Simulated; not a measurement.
# Ce2P4O12H4, a composed functional: a self-consistent calculation at fixed positions

Program: an electronic-structure code (development build), plane waves with its own PAW datasets. The cell is disordered. It was generated, and needn't be a real material.

## Input

Lengths are in Å, energies in eV and positions fractional. Keys for the starting density, mixing and convergence are left out.

```yaml
crystal:
  lattice:
    - [6.649344, -0.063021, 2.120376]
    - [-0.757127, 7.603325, -0.666191]
    - [-0.540582, 1.665175, 6.770225]
  atoms:
    - { symbol: Ce, position: [0.162091, 0.337624, 0.440759], spin: 1.0 }
    - { symbol: Ce, position: [0.495129, 0.998759, 0.719398], spin: -1.0 }
    - { symbol: P, position: [0.968771, 0.433876, 0.909236] }
    - { symbol: P, position: [0.632743, 0.951538, 0.218269] }
    - { symbol: P, position: [0.726101, 0.701248, 0.983979] }
    - { symbol: P, position: [0.998884, 0.010587, 0.950021] }
    - { symbol: O, position: [0.274644, 0.692177, 0.100079] }
    - { symbol: O, position: [0.879401, 0.538536, 0.221268] }
    - { symbol: O, position: [0.047688, 0.883896, 0.646317] }
    - { symbol: O, position: [0.268794, 0.892449, 0.279959] }
    - { symbol: O, position: [0.475567, 0.518566, 0.647175] }
    - { symbol: O, position: [0.241849, 0.273454, 0.944092] }
    - { symbol: O, position: [0.601093, 0.39395, 0.164952] }
    - { symbol: O, position: [0.931276, 0.805259, 0.273094] }
    - { symbol: O, position: [0.625189, 0.638989, 0.350689] }
    - { symbol: O, position: [0.766747, 0.227809, 0.306701] }
    - { symbol: O, position: [0.426358, 0.162342, 0.116715] }
    - { symbol: O, position: [0.636716, 0.424412, 0.851962] }
    - { symbol: H, position: [0.362934, 0.613862, 0.862947] }
    - { symbol: H, position: [0.065993, 0.728567, 0.465657] }
    - { symbol: H, position: [0.419793, 0.497961, 0.045127] }
    - { symbol: H, position: [0.843285, 0.199546, 0.802879] }
kpoints:
  mp_grid: { grid: [3, 3, 3], shift: [0.0, 0.5, 0.0] }
magnetization:
  spin_polarized: true
scf:
  occupations: { method: fermi_dirac }
hamiltonian:
  pseudopotentials: { kind: paw }
  xc: { exchange: r2scan, correlation: pbe }
basis:
  ecutwfc: 500
```

## Result

- Free energy: -23047.0669 eV per cell, -1047.5940 eV per atom (its zero depends on the PAW datasets)
- Energy extrapolated to zero smearing: -23046.8914 eV per cell
- Valence electrons: 120
- k-points at the start of the run: 14
- Spin: collinear
- Total spin moment of the cell: about -7.4 μB

Electrons near each atom are the smooth valence density's integral over a sphere (radii in Å: Ce 1.40, P 1.39, O 0.95, H 0.66). The spheres may overlap, only waves up to 11 Å⁻¹ are summed, and the values aren't ionic charges. The spin moments are the program's own, from other spheres that don't overlap.

| Atom | Electrons | Spin moment, μB |
|---|---|---|
| Ce 1 | 9.01 | 1.30 |
| Ce 2 | 9.04 | -1.27 |
| P 3 | 3.71 | 0.42 |
| P 4 | 3.80 | 0.19 |
| P 5 | 3.82 | -0.10 |
| P 6 | 3.80 | 0.06 |
| O 7 | 5.29 | -0.29 |
| O 8 | 5.23 | -1.23 |
| O 9 | 5.33 | -0.23 |
| O 10 | 5.22 | -1.07 |
| O 11 | 5.25 | 0.56 |
| O 12 | 5.31 | -0.48 |
| O 13 | 5.26 | -1.04 |
| O 14 | 5.24 | -1.06 |
| O 15 | 5.23 | -1.05 |
| O 16 | 5.32 | -0.63 |
| O 17 | 5.27 | -1.06 |
| O 18 | 5.26 | -0.94 |
| H 19 | 0.42 | -0.03 |
| H 20 | 0.38 | 0.16 |
| H 21 | 0.40 | 0.07 |
| H 22 | 0.53 | -0.01 |

Long-wave Fourier components of the smooth valence density, as its integral over the cell times exp(-iG·r), in electrons:

| h k l | d, Å | Re | Im |
|---|---|---|---|
| 0 1 0 | 7.461 | -6.65 | -2.12 |
| 1 0 0 | 6.711 | -8.69 | 0.30 |
| 0 0 1 | 6.694 | 9.61 | -16.4 |
| 0 1 1 | 5.546 | 1.85 | 0.66 |
| 1 -1 0 | 5.475 | 5.40 | -14.1 |
| 1 0 1 | 5.452 | 1.41 | -3.17 |
| 1 1 0 | 4.614 | 1.50 | -2.87 |
| 0 1 -1 | 4.562 | -7.62 | -8.63 |
| 1 1 1 | 4.443 | -1.20 | 2.33 |
| 1 -1 1 | 4.361 | -8.44 | -1.62 |
| 1 0 -1 | 4.249 | -11.2 | 5.17 |
| 1 -1 -1 | 4.125 | 4.44 | -14.2 |
| 0 2 0 | 3.730 | 1.38 | 11.5 |
| 0 2 1 | 3.566 | -6.32 | 10.7 |

This state isn't known to be the ground state. An open f shell has many self-consistent states, and a run often ends in a higher one.
